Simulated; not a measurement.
# Se8Hg2In4S, a composed functional: a self-consistent calculation at fixed positions

Program: an electronic-structure code (development build), plane waves with its own PAW datasets. The cell is a crystal's, with a point defect. It was generated, and needn't be a real material.

## Input

Lengths are in Å, energies in eV and positions fractional. Keys for the starting density, mixing and convergence are left out.

```yaml
crystal:
  lattice:
    - [-2.924535, 2.910982, 5.992729]
    - [5.840273, 0.005597, -0.007032]
    - [2.935729, 8.688179, -5.965394]
  atoms:
    - { symbol: Se, position: [0.310778, 0.380957, 0.046421] }
    - { symbol: Se, position: [0.829277, 0.433291, 0.542192] }
    - { symbol: Se, position: [0.146617, 0.098339, 0.423902] }
    - { symbol: Se, position: [0.650331, 0.064299, 0.928016] }
    - { symbol: Se, position: [0.089647, 0.848268, 0.814566] }
    - { symbol: Se, position: [0.594363, 0.875528, 0.316541] }
    - { symbol: Se, position: [0.418053, 0.648912, 0.694105] }
    - { symbol: Se, position: [0.938209, 0.641257, 0.21382] }
    - { symbol: Hg, position: [0.998, 0.993717, 0.990575] }
    - { symbol: Hg, position: [0.492142, 0.988602, 0.506354] }
    - { symbol: In, position: [0.118578, 0.236647, 0.637258] }
    - { symbol: In, position: [0.61345, 0.227728, 0.12795] }
    - { symbol: In, position: [0.245272, 0.481898, 0.262676] }
    - { symbol: In, position: [0.724626, 0.49539, 0.742299] }
    - { symbol: S, position: [0.629848, 0.666508, 0.927102] }
kpoints:
  mp_grid: { grid: [3, 4, 2], shift: [0.0, 0.0, 0.0] }
magnetization:
  spin_polarized: false
scf:
  occupations: { method: gaussian, width: 0.1023 }
  lower_state_search: "off"
hamiltonian:
  pseudopotentials: { kind: paw }
  xc:
    exchange: { pbe: { weight: 1.0, kappa: 0.501, mu: 0.1294 } }
    correlation: lda
basis:
  ecutwfc: 420
```

## Result

- Free energy: -94350.2125 eV per cell, -6290.0142 eV per atom (its zero depends on the PAW datasets)
- Energy extrapolated to zero smearing: -94350.1950 eV per cell
- Valence electrons: 226
- k-points at the start of the run: 14
- Spin: not polarised

Electrons near each atom are the smooth valence density's integral over a sphere (radii in Å: Se 1.40, Hg 1.40, In 1.40, S 1.32). The spheres may overlap, only waves up to 11 Å⁻¹ are summed, and the values aren't ionic charges.

| Atom | Electrons |
|---|---|
| Se 1 | 15.06 |
| Se 2 | 14.95 |
| Se 3 | 15.06 |
| Se 4 | 15.12 |
| Se 5 | 15.05 |
| Se 6 | 15.05 |
| Se 7 | 15.15 |
| Se 8 | 14.95 |
| Hg 9 | 18.72 |
| Hg 10 | 18.65 |
| In 11 | 11.51 |
| In 12 | 11.52 |
| In 13 | 11.52 |
| In 14 | 11.48 |
| S 15 | 5.40 |

Long-wave Fourier components of the smooth valence density, as its integral over the cell times exp(-iG·r), in electrons:

| h k l | d, Å | Re | Im |
|---|---|---|---|
| 0 0 1 | 10.418 | 1.96 | 3.58 |
| 1 0 0 | 6.587 | -2.14 | 0.77 |
| 1 0 -1 | 5.982 | 14.5 | 5.54 |
| 1 -1 -1 | 5.253 | 18.9 | -9.62 |
| 0 1 0 | 5.243 | 14.9 | -1.91 |
| 1 0 1 | 5.228 | 7.32 | 8.71 |
| 0 0 2 | 5.209 | 11.7 | -2.96 |
| 0 1 1 | 5.100 | -2.56 | -0.22 |
| 1 -1 0 | 5.097 | 5.00 | 1.76 |
| 1 0 -2 | 4.417 | 0.44 | -0.68 |
| 1 -1 -2 | 4.368 | 7.33 | -4.79 |
| 0 1 -1 | 4.355 | 9.30 | 0.87 |
| 0 1 2 | 4.119 | 23.0 | 3.46 |
| 1 -1 1 | 4.111 | 31.8 | 0.34 |

This state isn't known to be the ground state.
